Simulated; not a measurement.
# TmPd2Si2, PBE: a self-consistent calculation at fixed positions

Program: an electronic-structure code (development build), plane waves with its own PAW datasets. The cell is disordered. It was generated, and needn't be a real material.

## Input

Lengths are in Å, energies in eV and positions fractional. Keys for the starting density, mixing and convergence are left out.

```yaml
crystal:
  lattice:
    - [4.636753, -0.055316, 0.342544]
    - [0.644311, 4.561887, -0.811963]
    - [0.711917, -0.293762, 4.077037]
  atoms:
    - { symbol: Tm, position: [0.028067, 0.589867, 0.099453] }
    - { symbol: Pd, position: [0.024028, 0.162162, 0.49926] }
    - { symbol: Pd, position: [0.487073, 0.406332, 0.379404] }
    - { symbol: Si, position: [0.568509, 0.71417, 0.864453] }
    - { symbol: Si, position: [0.519274, 0.164815, 0.808859] }
kpoints:
  mp_grid: { grid: [4, 4, 5], shift: [0.0, 0.0, 0.5] }
magnetization:
  spin_polarized: false
scf:
  occupations: { method: fermi_dirac }
  lower_state_search: "off"
hamiltonian:
  pseudopotentials: { kind: paw }
  xc: pbe
basis:
  ecutwfc: 420
```

## Result

- Free energy: -28129.1248 eV per cell, -5625.8250 eV per atom (its zero depends on the PAW datasets)
- Energy extrapolated to zero smearing: -28128.9367 eV per cell
- Valence electrons: 67
- k-points at the start of the run: 42
- Spin: not polarised

Electrons near each atom are the smooth valence density's integral over a sphere (radii in Å: Tm 1.40, Pd 1.40, Si 1.40). The spheres may overlap, only waves up to 11 Å⁻¹ are summed, and the values aren't ionic charges.

| Atom | Electrons |
|---|---|
| Tm 1 | 21.18 |
| Pd 2 | 17.44 |
| Pd 3 | 17.76 |
| Si 4 | 3.80 |
| Si 5 | 3.98 |

Long-wave Fourier components of the smooth valence density, as its integral over the cell times exp(-iG·r), in electrons:

| h k l | d, Å | Re | Im |
|---|---|---|---|
| 0 1 0 | 4.497 | -19.9 | -10.2 |
| 1 0 0 | 4.439 | 14.1 | -5.49 |
| 0 0 1 | 3.893 | -7.25 | -16.8 |
| 1 1 0 | 3.478 | 1.63 | 7.49 |
| 1 0 1 | 3.437 | 5.57 | -2.70 |
| 0 1 -1 | 3.399 | -11.0 | 7.76 |
| 1 -1 0 | 2.914 | 2.89 | -2.55 |
| 1 -1 1 | 2.854 | -32.5 | -7.61 |
| 0 1 1 | 2.632 | -8.56 | 32.9 |
| 1 1 1 | 2.622 | -8.83 | 12.9 |
| 1 0 -1 | 2.592 | 10.4 | 2.62 |
| 1 1 -1 | 2.566 | -28.3 | 12.0 |
| 0 2 0 | 2.249 | 4.58 | -11.8 |
| 2 0 0 | 2.220 | 28.9 | -5.72 |

This state isn't known to be the ground state.
